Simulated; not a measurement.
# BiSb, PBE: a self-consistent calculation at fixed positions

Program: an electronic-structure code (development build), plane waves with its own PAW datasets. The cell is a known structure type with other elements put in, then strained and with its atoms displaced. It was generated, and needn't be a real material.

## Input

Lengths are in Å, energies in eV and positions fractional. Keys for the starting density, mixing and convergence are left out.

```yaml
crystal:
  lattice:
    - [-0.303165, 3.273485, 3.44231]
    - [3.124985, -0.160662, 3.299808]
    - [3.069213, 3.075212, -0.104891]
  atoms:
    - { symbol: Bi, position: [0.00414, 0.964809, 0.972044] }
    - { symbol: Sb, position: [0.246489, 0.29795, 0.194046] }
kpoints:
  mp_grid: { grid: [5, 5, 5], shift: [0.0, 0.0, 0.0] }
magnetization:
  spin_polarized: false
scf:
  occupations: { method: fermi_dirac }
  lower_state_search: "off"
hamiltonian:
  pseudopotentials: { kind: paw }
  xc: pbe
basis:
  ecutwfc: 420
```

## Result

- Free energy: -18879.7187 eV per cell, -9439.8593 eV per atom (its zero depends on the PAW datasets)
- Energy extrapolated to zero smearing: -18879.7046 eV per cell
- Valence electrons: 30
- k-points at the start of the run: 63
- Spin: not polarised

Electrons near each atom are the smooth valence density's integral over a sphere (radii in Å: Bi 1.40, Sb 1.40). The spheres may overlap, only waves up to 11 Å⁻¹ are summed, and the values aren't ionic charges.

| Atom | Electrons |
|---|---|
| Bi 1 | 12.97 |
| Sb 2 | 13.23 |

Long-wave Fourier components of the smooth valence density, as its integral over the cell times exp(-iG·r), in electrons:

| h k l | d, Å | Re | Im |
|---|---|---|---|
| 1 0 0 | 4.067 | 10.5 | -11.2 |
| 0 1 0 | 3.847 | 6.48 | -7.99 |
| 0 0 1 | 3.743 | 13.1 | -8.10 |
| 1 1 1 | 3.591 | 7.97 | 13.5 |
| 1 1 0 | 3.416 | -0.64 | 4.43 |
| 1 0 1 | 3.240 | -0.34 | -2.14 |
| 0 1 1 | 3.228 | -1.54 | 2.80 |
| 1 0 -1 | 2.437 | 12.9 | -3.59 |
| 1 -1 0 | 2.423 | 12.7 | 0.84 |
| 2 1 1 | 2.357 | 12.5 | 2.63 |
| 0 1 -1 | 2.345 | 11.3 | -4.00 |
| 1 2 1 | 2.265 | 11.1 | 1.50 |
| 1 1 2 | 2.171 | 10.2 | 5.29 |
| 2 1 0 | 2.110 | 6.36 | 6.85 |

This state isn't known to be the ground state.
